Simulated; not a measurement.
# ZrB2, a composed functional: a self-consistent calculation at fixed positions

Program: an electronic-structure code (development build), plane waves with its own PAW datasets. The cell matches entry 1510857 of the Crystallography Open Database, at 1.036 times its volume per atom.

## Input

Lengths are in Å, energies in eV and positions fractional. Keys for the starting density, mixing and convergence are left out.

```yaml
crystal:
  lattice:
    - [3.20787865, 0.0, 0.0]
    - [-1.60393933, 2.77810387, 0.0]
    - [0.0, 0.0, 3.57521618]
  atoms:
    - { symbol: Zr, position: [0.0, 0.0, 0.0] }
    - { symbol: B, position: [0.3333, 0.6667, 0.5] }
    - { symbol: B, position: [0.6666, 0.3333, 0.5] }
kpoints:
  mp_grid: { grid: [5, 5, 3], shift: [0, 0, 0] }
magnetization:
  spin_polarized: false
scf:
  occupations: { method: gaussian, width: 0.1339 }
hamiltonian:
  pseudopotentials: { kind: paw }
  xc:
    exchange: pbe
    correlation: pbe
    exx: { coeff: 0.161, omega: 0.176 }
basis:
  ecutwfc: 420
```

## Result

The hybrid ran on the mesh above. Its free energy and density were then corrected to a 6×6×5 mesh, by adding the change that a PBE run showed between the two meshes.

- Free energy: -4500.4202 eV per cell, -1500.1401 eV per atom (its zero depends on the PAW datasets)
- Valence electrons: 18
- k-points at the start of the run: 18
- Spin: not polarised

Electrons near each atom are the smooth valence density's integral over a sphere (radii in Å: Zr 1.40, B 1.15). The spheres may overlap, only waves up to 11 Å⁻¹ are summed, and the values aren't ionic charges.

| Atom | Electrons |
|---|---|
| Zr 1 | 10.26 |
| B 2 | 3.14 |
| B 3 | 3.14 |

Long-wave Fourier components of the smooth valence density, as its integral over the cell times exp(-iG·r), in electrons:

| h k l | d, Å | Re | Im |
|---|---|---|---|
| 0 0 1 | 3.575 | 3.65 | 0.00 |
| 1 0 0 | 2.778 | 4.08 | 0.00 |
| 1 -1 0 | 2.778 | 4.08 | 0.00 |
| 0 1 0 | 2.778 | 4.09 | 0.00 |
| 1 0 1 | 2.194 | 4.43 | 0.00 |
| 1 0 -1 | 2.194 | 4.43 | 0.00 |
| 1 -1 1 | 2.194 | 4.43 | 0.00 |
| 1 -1 -1 | 2.194 | 4.43 | 0.00 |
| 0 1 1 | 2.194 | 4.43 | 0.00 |
| 0 1 -1 | 2.194 | 4.43 | 0.00 |
| 0 0 2 | 1.788 | 2.99 | 0.00 |
| 2 -1 0 | 1.604 | 1.98 | 0.00 |
| 1 1 0 | 1.604 | 1.98 | 0.00 |
| 1 -2 0 | 1.604 | 1.98 | 0.00 |

This state isn't known to be the ground state.
